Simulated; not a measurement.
# BrAg, r2SCAN: a self-consistent calculation at fixed positions

Program: an electronic-structure code (development build), plane waves with its own PAW datasets. The cell matches entry 1509151 of the Crystallography Open Database, at 0.961 times its volume per atom.

## Input

Lengths are in Å, energies in eV and positions fractional. Keys for the starting density, mixing and convergence are left out.

```yaml
crystal:
  lattice:
    - [0.0, 2.83259767, 2.83259767]
    - [2.83259767, 0.0, 2.83259767]
    - [2.83259767, 2.83259767, 0.0]
  atoms:
    - { symbol: Br, position: [0.5, 0.5, 0.5] }
    - { symbol: Ag, position: [0.0, 0.0, 0.0] }
kpoints:
  mp_grid: { grid: [6, 6, 6], shift: [0.0, 0.0, 0.0] }
magnetization:
  spin_polarized: false
scf:
  occupations: { method: fermi_dirac, width: 0.0677 }
  lower_state_search: "off"
hamiltonian:
  pseudopotentials: { kind: paw }
  xc: r2scan
basis:
  ecutwfc: 500
```

## Result

- Free energy: -10397.6850 eV per cell, -5198.8425 eV per atom (its zero depends on the PAW datasets)
- Energy extrapolated to zero smearing: -10397.6850 eV per cell
- Valence electrons: 26
- k-points at the start of the run: 16
- Spin: not polarised

Electrons near each atom are the smooth valence density's integral over a sphere (radii in Å: Br 1.40, Ag 1.40). The spheres may overlap, only waves up to 11 Å⁻¹ are summed, and the values aren't ionic charges.

| Atom | Electrons |
|---|---|
| Br 1 | 6.14 |
| Ag 2 | 17.92 |

Long-wave Fourier components of the smooth valence density, as its integral over the cell times exp(-iG·r), in electrons:

| h k l | d, Å | Re | Im |
|---|---|---|---|
| 0 1 0 | 3.271 | 10.1 | 0.00 |
| 1 0 0 | 3.271 | 10.1 | 0.00 |
| 0 0 1 | 3.271 | 10.1 | 0.00 |
| 1 1 1 | 3.271 | 10.1 | 0.00 |
| 0 1 1 | 2.833 | 14.7 | 0.00 |
| 1 0 1 | 2.833 | 14.7 | 0.00 |
| 1 1 0 | 2.833 | 14.7 | 0.00 |
| 1 -1 0 | 2.003 | 9.25 | 0.00 |
| 0 1 -1 | 2.003 | 9.25 | 0.00 |
| 1 0 -1 | 2.003 | 9.25 | 0.00 |
| 1 2 1 | 2.003 | 9.25 | 0.00 |
| 2 1 1 | 2.003 | 9.25 | 0.00 |
| 1 1 2 | 2.003 | 9.25 | 0.00 |
| 0 2 1 | 1.708 | 6.46 | 0.00 |

This state isn't known to be the ground state.
